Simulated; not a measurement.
# Pt12Hf4, PBE: a self-consistent calculation at fixed positions

Program: an electronic-structure code (development build), plane waves with its own PAW datasets. The cell is strained, with displaced atoms. It was generated, and needn't be a real material.

## Input

Lengths are in Å, energies in eV and positions fractional. Keys for the starting density, mixing and convergence are left out.

```yaml
crystal:
  lattice:
    - [5.498155, -0.033963, 0.07408]
    - [-2.77849, 4.735671, -0.065939]
    - [0.12103, -0.054519, 9.086301]
  atoms:
    - { symbol: Pt, position: [0.516927, 0.00318, 0.997995] }
    - { symbol: Pt, position: [0.449399, 0.44978, 0.495065] }
    - { symbol: Pt, position: [0.992597, 0.507755, 0.018637] }
    - { symbol: Pt, position: [0.483108, 0.983918, 0.502661] }
    - { symbol: Pt, position: [0.498823, 0.549428, 0.999392] }
    - { symbol: Pt, position: [0.001603, 0.473963, 0.513882] }
    - { symbol: Hf, position: [0.321202, 0.647053, 0.243253] }
    - { symbol: Hf, position: [0.690565, 0.321751, 0.772328] }
    - { symbol: Hf, position: [0.998738, 0.013618, 0.006054] }
    - { symbol: Hf, position: [0.984405, 0.02099, 0.530328] }
    - { symbol: Pt, position: [0.816607, 0.67212, 0.263805] }
    - { symbol: Pt, position: [0.166627, 0.822107, 0.759152] }
    - { symbol: Pt, position: [0.330472, 0.17971, 0.248093] }
    - { symbol: Pt, position: [0.163761, 0.337254, 0.749049] }
    - { symbol: Pt, position: [0.821094, 0.134886, 0.253608] }
    - { symbol: Pt, position: [0.682983, 0.848198, 0.739704] }
kpoints:
  mp_grid: { grid: [4, 4, 2], shift: [0.5, 0.5, 0.5] }
magnetization:
  spin_polarized: false
scf:
  occupations: { method: fermi_dirac }
  lower_state_search: "off"
hamiltonian:
  pseudopotentials: { kind: paw }
  xc: pbe
basis:
  ecutwfc: 420
```

## Result

- Free energy: -213171.5644 eV per cell, -13323.2228 eV per atom (its zero depends on the PAW datasets)
- Energy extrapolated to zero smearing: -213171.5154 eV per cell
- Valence electrons: 320
- k-points at the start of the run: 16
- Spin: not polarised

Electrons near each atom are the smooth valence density's integral over a sphere (radii in Å: Pt 1.40, Hf 1.40). The spheres may overlap, only waves up to 11 Å⁻¹ are summed, and the values aren't ionic charges.

| Atom | Electrons |
|---|---|
| Pt 1 | 17.51 |
| Pt 2 | 17.47 |
| Pt 3 | 17.42 |
| Pt 4 | 17.31 |
| Pt 5 | 17.48 |
| Pt 6 | 17.45 |
| Hf 7 | 24.48 |
| Hf 8 | 24.43 |
| Hf 9 | 24.40 |
| Hf 10 | 24.82 |
| Pt 11 | 17.33 |
| Pt 12 | 17.36 |
| Pt 13 | 17.35 |
| Pt 14 | 17.54 |
| Pt 15 | 17.41 |
| Pt 16 | 17.54 |

Long-wave Fourier components of the smooth valence density, as its integral over the cell times exp(-iG·r), in electrons:

| h k l | d, Å | Re | Im |
|---|---|---|---|
| 0 0 1 | 9.083 | 2.97 | 3.02 |
| 1 -1 0 | 4.775 | 6.39 | 20.8 |
| 1 0 0 | 4.724 | 11.8 | 0.76 |
| 0 1 0 | 4.718 | 9.34 | -6.20 |
| 0 0 2 | 4.542 | -0.85 | -8.03 |
| 1 -1 1 | 4.278 | 6.57 | -10.6 |
| 1 0 1 | 4.221 | -15.9 | 12.8 |
| 0 1 -1 | 4.207 | -14.3 | 1.69 |
| 1 -1 -1 | 4.176 | -14.1 | 4.04 |
| 0 1 1 | 4.167 | 12.0 | 13.9 |
| 1 0 -1 | 4.163 | 12.4 | -2.66 |
| 1 -1 2 | 3.340 | 28.3 | -0.98 |
| 1 0 2 | 3.302 | 9.87 | -15.3 |
| 0 1 -2 | 3.292 | 16.1 | 2.76 |

This state isn't known to be the ground state.
